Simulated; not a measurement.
# Cu3SbSe4, PBE with spin-orbit coupling: a self-consistent calculation at fixed positions

Program: an electronic-structure code (development build), plane waves with its own PAW datasets. The cell is strained, with displaced atoms. It was generated, and needn't be a real material.

## Input

Lengths are in Å, energies in eV and positions fractional. Keys for the starting density, mixing and convergence are left out.

```yaml
crystal:
  lattice:
    - [-0.007629, 5.801773, -0.025371]
    - [5.819799, -0.007629, -0.047518]
    - [2.953427, 2.922349, -5.870266]
  atoms:
    - { symbol: Cu, position: [0.500537, 0.492134, 0.999595], spin: 1, spin_axis: [0.41066, 0.40634, -0.81624] }
    - { symbol: Sb, position: [0.976535, 0.000526, 0.008139] }
    - { symbol: Se, position: [0.621098, 0.619276, 0.267145] }
    - { symbol: Se, position: [0.370352, 0.891259, 0.740281] }
    - { symbol: Se, position: [0.119812, 0.121196, 0.269899] }
    - { symbol: Se, position: [0.882347, 0.422323, 0.701106] }
    - { symbol: Cu, position: [0.726693, 0.262261, 0.51624], spin: 1, spin_axis: [0.41066, 0.40634, -0.81624] }
    - { symbol: Cu, position: [0.254837, 0.753399, 0.507855], spin: 1, spin_axis: [0.41066, 0.40634, -0.81624] }
kpoints:
  mp_grid: { grid: [4, 4, 3], shift: [0.5, 0.5, 0.5] }
magnetization:
  noncollinear: true
  spin_orbit: true
scf:
  occupations: { method: fermi_dirac, width: 0.1068 }
hamiltonian:
  pseudopotentials: { kind: paw_fr }
  xc: pbe
basis:
  ecutwfc: 420
```

## Result

- Free energy: -48241.4940 eV per cell, -6030.1868 eV per atom (its zero depends on the PAW datasets)
- Energy extrapolated to zero smearing: -48241.4394 eV per cell
- Valence electrons: 136
- k-points at the start of the run: 48
- Spin: spinor wavefunctions, with every site's spin moment under 0.01 μB

Electrons near each atom are the smooth valence density's integral over a sphere (radii in Å: Cu 1.40, Sb 1.40, Se 1.40). The spheres may overlap, only waves up to 11 Å⁻¹ are summed, and the values aren't ionic charges.

| Atom | Electrons |
|---|---|
| Cu 1 | 18.27 |
| Sb 2 | 13.06 |
| Se 3 | 15.11 |
| Se 4 | 15.04 |
| Se 5 | 14.98 |
| Se 6 | 15.04 |
| Cu 7 | 18.55 |
| Cu 8 | 18.52 |

Long-wave Fourier components of the smooth valence density, as its integral over the cell times exp(-iG·r), in electrons:

| h k l | d, Å | Re | Im |
|---|---|---|---|
| 0 0 1 | 5.833 | -13.3 | 1.56 |
| 0 1 1 | 5.242 | -3.03 | -1.00 |
| 1 0 1 | 5.213 | -4.52 | -0.72 |
| 1 0 0 | 5.177 | -7.47 | 0.97 |
| 0 1 0 | 5.174 | -7.68 | 1.27 |
| 1 -1 0 | 4.114 | -4.75 | -7.60 |
| 1 1 1 | 4.103 | -5.46 | 4.84 |
| 1 1 2 | 3.384 | 55.5 | 42.7 |
| 1 -1 -1 | 3.370 | 51.5 | 53.0 |
| 1 -1 1 | 3.354 | 60.8 | -43.1 |
| 1 1 0 | 3.328 | 51.5 | -43.2 |
| 0 1 2 | 3.258 | -10.5 | 0.91 |
| 1 0 2 | 3.243 | -2.33 | -1.29 |
| 1 0 -1 | 3.217 | -5.82 | 0.52 |

This state isn't known to be the ground state.
